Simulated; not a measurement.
# Nd2H4, PBE: a self-consistent calculation at fixed positions

Program: an electronic-structure code (development build), plane waves with its own PAW datasets. The cell is disordered. It was generated, and needn't be a real material.

## Input

Lengths are in Å, energies in eV and positions fractional. Keys for the starting density, mixing and convergence are left out.

```yaml
crystal:
  lattice:
    - [4.399779, -0.506072, -0.072501]
    - [0.67391, 4.71394, -0.040126]
    - [0.248223, -0.460376, 3.72086]
  atoms:
    - { symbol: Nd, position: [0.321561, 0.319444, 0.14323] }
    - { symbol: Nd, position: [0.928363, 0.824625, 0.687376] }
    - { symbol: H, position: [0.538236, 0.744312, 0.087804] }
    - { symbol: H, position: [0.42193, 0.870556, 0.858459] }
    - { symbol: H, position: [0.561999, 0.152045, 0.599684] }
    - { symbol: H, position: [0.754891, 0.587308, 0.15039] }
kpoints:
  mp_grid: { grid: [4, 4, 5], shift: [0.5, 0.0, 0.5] }
magnetization:
  spin_polarized: false
scf:
  occupations: { method: fermi_dirac }
  lower_state_search: "off"
hamiltonian:
  pseudopotentials: { kind: paw }
  xc: pbe
basis:
  ecutwfc: 420
```

## Result

- Free energy: -14722.4322 eV per cell, -2453.7387 eV per atom (its zero depends on the PAW datasets)
- Energy extrapolated to zero smearing: -14721.9227 eV per cell
- Valence electrons: 32
- k-points at the start of the run: 40
- Spin: not polarised

Electrons near each atom are the smooth valence density's integral over a sphere (radii in Å: Nd 1.40, H 0.66). The spheres may overlap, only waves up to 11 Å⁻¹ are summed, and the values aren't ionic charges.

| Atom | Electrons |
|---|---|
| Nd 1 | 11.62 |
| Nd 2 | 11.63 |
| H 3 | 0.62 |
| H 4 | 0.65 |
| H 5 | 0.64 |
| H 6 | 0.65 |

Long-wave Fourier components of the smooth valence density, as its integral over the cell times exp(-iG·r), in electrons:

| h k l | d, Å | Re | Im |
|---|---|---|---|
| 0 1 0 | 4.724 | 0.62 | 0.99 |
| 1 0 0 | 4.418 | 2.12 | -3.42 |
| 0 0 1 | 3.722 | 2.89 | 1.25 |
| 1 1 0 | 3.286 | -5.36 | 11.7 |
| 1 -1 0 | 3.171 | 11.7 | -4.55 |
| 0 1 -1 | 3.115 | 6.47 | -10.9 |
| 1 0 1 | 2.946 | -10.6 | 2.36 |
| 0 1 1 | 2.764 | -11.3 | 1.63 |
| 1 0 -1 | 2.756 | 1.88 | -10.4 |
| 1 -1 1 | 2.586 | 4.97 | 0.38 |
| 1 1 -1 | 2.507 | -0.16 | -3.81 |
| 1 1 1 | 2.421 | -4.22 | 1.50 |
| 0 2 0 | 2.362 | -6.15 | 6.69 |
| 1 -1 -1 | 2.272 | -0.58 | 2.52 |

This state isn't known to be the ground state.
